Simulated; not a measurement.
# Mn10C4, PBE: a self-consistent calculation at fixed positions

Program: an electronic-structure code (development build), plane waves with its own PAW datasets. The cell matches entry 1559493 of the Crystallography Open Database, at 1.003 times its volume per atom.

## Input

Lengths are in Å, energies in eV and positions fractional. Keys for the starting density, mixing and convergence are left out.

```yaml
crystal:
  lattice:
    - [0.0, 4.590739, 0.0]
    - [5.841722, -2.29537, 0.0]
    - [0.685238, 0.0, -5.055498]
  atoms:
    - { symbol: Mn, position: [0.192, 0.198, 0.564] }
    - { symbol: Mn, position: [0.994, 0.802, 0.936] }
    - { symbol: Mn, position: [0.808, 0.802, 0.436] }
    - { symbol: Mn, position: [0.006, 0.198, 0.064] }
    - { symbol: Mn, position: [0.818, 0.444, 0.7] }
    - { symbol: Mn, position: [0.374, 0.556, 0.8] }
    - { symbol: Mn, position: [0.182, 0.556, 0.3] }
    - { symbol: Mn, position: [0.626, 0.444, 0.2] }
    - { symbol: Mn, position: [0.591, 1.0, 0.75] }
    - { symbol: Mn, position: [0.409, 0.0, 0.25] }
    - { symbol: C, position: [0.4163, 0.2246, 0.9257] }
    - { symbol: C, position: [0.1917, 0.7754, 0.5743] }
    - { symbol: C, position: [0.5837, 0.7754, 0.0743] }
    - { symbol: C, position: [0.8083, 0.2246, 0.4257] }
kpoints:
  mp_grid: { grid: [4, 3, 4], shift: [0.0, 0.5, 0.0] }
magnetization:
  spin_polarized: false
scf:
  occupations: { method: fermi_dirac }
  lower_state_search: "off"
hamiltonian:
  pseudopotentials: { kind: paw }
  xc: pbe
basis:
  ecutwfc: 420
```

## Result

- Free energy: -39992.1883 eV per cell, -2856.5849 eV per atom (its zero depends on the PAW datasets)
- Energy extrapolated to zero smearing: -39991.8703 eV per cell
- Valence electrons: 166
- k-points at the start of the run: 26
- Spin: not polarised

Electrons near each atom are the smooth valence density's integral over a sphere (radii in Å: Mn 1.40, C 1.06). The spheres may overlap, only waves up to 11 Å⁻¹ are summed, and the values aren't ionic charges.

| Atom | Electrons |
|---|---|
| Mn 1 | 15.12 |
| Mn 2 | 15.12 |
| Mn 3 | 15.12 |
| Mn 4 | 15.12 |
| Mn 5 | 15.26 |
| Mn 6 | 15.26 |
| Mn 7 | 15.26 |
| Mn 8 | 15.26 |
| Mn 9 | 15.36 |
| Mn 10 | 15.36 |
| C 11 | 3.96 |
| C 12 | 3.96 |
| C 13 | 3.96 |
| C 14 | 3.96 |

Long-wave Fourier components of the smooth valence density, as its integral over the cell times exp(-iG·r), in electrons:

| h k l | d, Å | Re | Im |
|---|---|---|---|
| 0 1 0 | 5.789 | -4.19 | 0.00 |
| 1 -1 0 | 4.268 | 2.56 | 0.00 |
| 1 0 0 | 4.268 | 2.56 | 0.00 |
| 1 0 1 | 3.344 | -5.30 | 0.00 |
| 1 -1 -1 | 3.344 | 5.30 | 0.00 |
| 1 0 -1 | 3.184 | 5.07 | 0.00 |
| 1 -1 1 | 3.184 | -5.07 | 0.00 |
| 1 1 0 | 2.954 | -8.75 | 0.00 |
| 1 -2 0 | 2.954 | -8.75 | 0.00 |
| 0 2 0 | 2.894 | 10.7 | 0.00 |
| 1 1 1 | 2.673 | 14.5 | 0.00 |
| 1 -2 -1 | 2.673 | -14.5 | 0.00 |
| 0 0 2 | 2.528 | -18.2 | 0.00 |
| 1 1 -1 | 2.443 | 21.4 | 0.00 |

This state isn't known to be the ground state.
